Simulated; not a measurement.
# Ca5F30Ti5, a composed functional: a self-consistent calculation at fixed positions

Program: an electronic-structure code (development build), plane waves with its own PAW datasets. The cell is a slab in vacuum. It was generated, and needn't be a real material.

## Input

Lengths are in Å, energies in eV and positions fractional. Keys for the starting density, mixing and convergence are left out.

```yaml
crystal:
  lattice:
    - [5.972816, 0.0, 0.0]
    - [0.046274, -6.006749, 0.0]
    - [0.0, 0.0, 31.14768]
  atoms:
    - { symbol: Ca, position: [0.622866, 0.634237, 0.034076] }
    - { symbol: Ca, position: [0.116858, 0.134638, 0.170279] }
    - { symbol: Ca, position: [0.614668, 0.630487, 0.301981] }
    - { symbol: Ca, position: [0.10591, 0.133918, 0.437386] }
    - { symbol: Ca, position: [0.587906, 0.642204, 0.569326] }
    - { symbol: F, position: [0.122553, 0.085666, 0.097196] }
    - { symbol: F, position: [0.612392, 0.596164, 0.230775] }
    - { symbol: F, position: [0.110008, 0.090223, 0.365396] }
    - { symbol: F, position: [0.609196, 0.586836, 0.499255] }
    - { symbol: F, position: [0.09001, 0.094107, 0.632942] }
    - { symbol: F, position: [0.869436, 0.344067, 0.028631] }
    - { symbol: F, position: [0.365556, 0.840542, 0.163032] }
    - { symbol: F, position: [0.851332, 0.338072, 0.296725] }
    - { symbol: F, position: [0.342567, 0.84075, 0.431102] }
    - { symbol: F, position: [0.845055, 0.343993, 0.565562] }
    - { symbol: F, position: [0.380551, 0.336947, 0.029268] }
    - { symbol: F, position: [0.871126, 0.837746, 0.162531] }
    - { symbol: F, position: [0.364569, 0.344439, 0.296396] }
    - { symbol: F, position: [0.844277, 0.838724, 0.431237] }
    - { symbol: F, position: [0.352492, 0.348332, 0.564459] }
    - { symbol: F, position: [0.625342, 0.678991, 0.107736] }
    - { symbol: F, position: [0.115973, 0.17204, 0.238419] }
    - { symbol: F, position: [0.607011, 0.679473, 0.373541] }
    - { symbol: F, position: [0.107543, 0.171948, 0.507027] }
    - { symbol: F, position: [0.599563, 0.671213, 0.642003] }
    - { symbol: F, position: [0.870955, 0.914521, 0.039436] }
    - { symbol: F, position: [0.370682, 0.422986, 0.17443] }
    - { symbol: F, position: [0.859452, 0.909442, 0.307259] }
    - { symbol: F, position: [0.342895, 0.421747, 0.442547] }
    - { symbol: F, position: [0.839523, 0.918752, 0.577076] }
    - { symbol: F, position: [0.392998, 0.923239, 0.040433] }
    - { symbol: F, position: [0.882827, 0.422911, 0.174719] }
    - { symbol: F, position: [0.354483, 0.90874, 0.309195] }
    - { symbol: F, position: [0.851294, 0.426086, 0.443013] }
    - { symbol: F, position: [0.357186, 0.929955, 0.575412] }
    - { symbol: Ti, position: [0.107861, 0.131322, 0.034498] }
    - { symbol: Ti, position: [0.621507, 0.630168, 0.169144] }
    - { symbol: Ti, position: [0.107005, 0.13187, 0.301577] }
    - { symbol: Ti, position: [0.602679, 0.637902, 0.437462] }
    - { symbol: Ti, position: [0.101288, 0.128469, 0.572128] }
kpoints:
  mp_grid: { grid: [3, 3, 1], shift: [0.0, 0.0, 0.0] }
magnetization:
  spin_polarized: false
scf:
  occupations: { method: fermi_dirac }
  lower_state_search: "off"
hamiltonian:
  pseudopotentials: { kind: paw }
  xc: { exchange: { rpbe: 0.63, pbe: 0.37 }, correlation: lda }
basis:
  ecutwfc: 420
```

## Result

- Free energy: -46459.5760 eV per cell, -1161.4894 eV per atom (its zero depends on the PAW datasets)
- Energy extrapolated to zero smearing: -46459.3651 eV per cell
- Valence electrons: 320
- k-points at the start of the run: 5
- Spin: not polarised

Electrons near each atom are the smooth valence density's integral over a sphere (radii in Å: Ca 1.40, F 0.96, Ti 1.40). The spheres may overlap, only waves up to 11 Å⁻¹ are summed, and the values aren't ionic charges.

| Atom | Electrons |
|---|---|
| Ca 1 | 8.44 |
| Ca 2 | 8.53 |
| Ca 3 | 8.53 |
| Ca 4 | 8.51 |
| Ca 5 | 8.53 |
| F 6 | 6.69 |
| F 7 | 6.72 |
| F 8 | 6.69 |
| F 9 | 6.72 |
| F 10 | 6.62 |
| F 11 | 6.73 |
| F 12 | 6.71 |
| F 13 | 6.71 |
| F 14 | 6.71 |
| F 15 | 6.68 |
| F 16 | 6.70 |
| F 17 | 6.71 |
| F 18 | 6.70 |
| F 19 | 6.72 |
| F 20 | 6.69 |
| F 21 | 6.73 |
| F 22 | 6.73 |
| F 23 | 6.72 |
| F 24 | 6.72 |
| F 25 | 6.48 |
| F 26 | 6.73 |
| F 27 | 6.71 |
| F 28 | 6.70 |
| F 29 | 6.70 |
| F 30 | 6.68 |
| F 31 | 6.71 |
| F 32 | 6.72 |
| F 33 | 6.70 |
| F 34 | 6.71 |
| F 35 | 6.72 |
| Ti 36 | 11.12 |
| Ti 37 | 11.41 |
| Ti 38 | 11.15 |
| Ti 39 | 11.37 |
| Ti 40 | 11.24 |

Long-wave Fourier components of the smooth valence density, as its integral over the cell times exp(-iG·r), in electrons:

| h k l | d, Å | Re | Im |
|---|---|---|---|
| 0 0 1 | 31.148 | -54.3 | -120 |
| 0 0 2 | 15.574 | 46.0 | -52.3 |
| 0 0 3 | 10.383 | 0.75 | 1.33 |
| 0 0 4 | 7.787 | -0.35 | -38.6 |
| 0 0 5 | 6.229 | 38.5 | -16.3 |
| 0 1 0 | 6.007 | 8.31 | -1.57 |
| 1 0 0 | 5.973 | 0.83 | 0.56 |
| 0 1 1 | 5.898 | 6.68 | 4.05 |
| 0 1 -1 | 5.898 | -1.56 | -4.84 |
| 1 0 1 | 5.866 | 1.58 | 1.35 |
| 1 0 -1 | 5.866 | 0.39 | 1.08 |
| 0 1 2 | 5.604 | 2.92 | -9.78 |
| 0 1 -2 | 5.604 | 4.75 | 1.16 |
| 1 0 2 | 5.577 | 0.39 | -0.74 |

This state isn't known to be the ground state.
